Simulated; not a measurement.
# O2CoLi, r2SCAN: a self-consistent calculation at fixed positions

Program: an electronic-structure code (development build), plane waves with its own PAW datasets. The cell is strained, with displaced atoms. It was generated, and needn't be a real material.

## Input

Lengths are in Å, energies in eV and positions fractional. Keys for the starting density, mixing and convergence are left out.

```yaml
crystal:
  lattice:
    - [1.43735, 2.368772, -0.046975]
    - [-1.371285, 2.330629, -0.011728]
    - [-0.080675, -1.622865, 4.87387]
  atoms:
    - { symbol: O, position: [0.210833, 0.290867, 0.675225] }
    - { symbol: O, position: [0.758412, 0.759015, 0.289947] }
    - { symbol: Co, position: [0.976179, 0.024382, 0.972693] }
    - { symbol: Li, position: [0.472401, 0.541672, 0.511655] }
kpoints:
  mp_grid: { grid: [7, 8, 4], shift: [0.5, 0.0, 0.0] }
magnetization:
  spin_polarized: true
scf:
  occupations: { method: fermi_dirac, width: 0.0349 }
hamiltonian:
  pseudopotentials: { kind: paw }
  xc: r2scan
basis:
  ecutwfc: 500
```

## Result

- Free energy: -6472.5391 eV per cell, -1618.1348 eV per atom (its zero depends on the PAW datasets)
- Energy extrapolated to zero smearing: -6472.5374 eV per cell
- Valence electrons: 32
- k-points at the start of the run: 114
- Spin: collinear
- Total spin moment of the cell: about 4.0 μB

Electrons near each atom are the smooth valence density's integral over a sphere (radii in Å: O 0.95, Co 1.39, Li 1.40). The spheres may overlap, only waves up to 11 Å⁻¹ are summed, and the values aren't ionic charges. The spin moments are the program's own, from other spheres that don't overlap.

| Atom | Electrons | Spin moment, μB |
|---|---|---|
| O 1 | 5.70 | 0.47 |
| O 2 | 5.58 | 0.64 |
| Co 3 | 16.34 | 2.76 |
| Li 4 | 5.70 | 0.01 |

Long-wave Fourier components of the smooth valence density, as its integral over the cell times exp(-iG·r), in electrons:

| h k l | d, Å | Re | Im |
|---|---|---|---|
| 0 0 1 | 4.852 | 8.29 | 2.28 |
| 0 0 2 | 2.426 | 6.48 | 2.18 |
| 1 0 0 | 2.393 | 10.2 | 1.39 |
| 0 1 0 | 2.353 | 8.28 | -1.12 |
| 1 0 -1 | 2.336 | 5.26 | 0.28 |
| 1 1 -1 | 2.327 | 11.0 | -2.19 |
| 0 1 -1 | 2.258 | 5.45 | -1.97 |
| 1 1 0 | 2.220 | 5.09 | 0.23 |
| 0 1 1 | 2.000 | 16.8 | -0.59 |
| 1 0 1 | 1.996 | 15.6 | 4.25 |
| 1 1 -2 | 1.995 | 15.0 | -4.46 |
| 1 0 -2 | 1.901 | 10.6 | -2.57 |
| 0 1 -2 | 1.836 | 9.97 | -5.46 |
| 1 1 1 | 1.807 | 9.23 | 1.76 |

This state isn't known to be the ground state.
